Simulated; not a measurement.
# NTlCa3, PBE: a self-consistent calculation at fixed positions

Program: an electronic-structure code (development build), plane waves with its own PAW datasets. The cell is a known structure type with other elements put in, then strained and with its atoms displaced. It was generated, and needn't be a real material.

## Input

Lengths are in Å, energies in eV and positions fractional. Keys for the starting density, mixing and convergence are left out.

```yaml
crystal:
  lattice:
    - [5.095843, 0.062164, 0.050036]
    - [0.062164, 5.154972, -0.096072]
    - [0.050036, -0.096072, 5.038807]
  atoms:
    - { symbol: "N", position: [0.01338, 0.000908, 0.999805] }
    - { symbol: Tl, position: [0.506479, 0.495392, 0.49762] }
    - { symbol: Ca, position: [0.015328, 0.501855, 0.476435] }
    - { symbol: Ca, position: [0.49872, 0.995619, 0.49303] }
    - { symbol: Ca, position: [0.515838, 0.500534, 0.989757] }
kpoints:
  mp_grid: { grid: [4, 4, 4], shift: [0.0, 0.0, 0.0] }
magnetization:
  spin_polarized: false
scf:
  occupations: { method: fermi_dirac }
  lower_state_search: "off"
hamiltonian:
  pseudopotentials: { kind: paw }
  xc: pbe
basis:
  ecutwfc: 420
```

## Result

- Free energy: -17271.1162 eV per cell, -3454.2232 eV per atom (its zero depends on the PAW datasets)
- Energy extrapolated to zero smearing: -17271.0327 eV per cell
- Valence electrons: 48
- k-points at the start of the run: 36
- Spin: not polarised

Electrons near each atom are the smooth valence density's integral over a sphere (radii in Å: N 1.02, Tl 1.40, Ca 1.40). The spheres may overlap, only waves up to 11 Å⁻¹ are summed, and the values aren't ionic charges.

| Atom | Electrons |
|---|---|
| N 1 | 4.23 |
| Tl 2 | 12.05 |
| Ca 3 | 8.71 |
| Ca 4 | 8.67 |
| Ca 5 | 8.75 |

Long-wave Fourier components of the smooth valence density, as its integral over the cell times exp(-iG·r), in electrons:

| h k l | d, Å | Re | Im |
|---|---|---|---|
| 0 1 0 | 5.151 | -13.6 | 0.00 |
| 1 0 0 | 5.094 | -13.5 | -0.01 |
| 0 0 1 | 5.035 | -13.4 | -1.13 |
| 0 1 -1 | 3.671 | 5.91 | -0.40 |
| 1 1 0 | 3.668 | 5.98 | -0.65 |
| 1 0 1 | 3.618 | 5.89 | -0.31 |
| 1 -1 0 | 3.578 | 5.83 | -0.82 |
| 1 0 -1 | 3.545 | 6.04 | 1.54 |
| 0 1 1 | 3.534 | 5.75 | 0.37 |
| 1 1 -1 | 2.982 | 13.0 | -2.51 |
| 1 -1 1 | 2.974 | 13.2 | 0.42 |
| 1 1 1 | 2.947 | 13.1 | 0.14 |
| 1 -1 -1 | 2.862 | 12.7 | -2.16 |
| 0 2 0 | 2.575 | 23.0 | 0.40 |

This state isn't known to be the ground state.
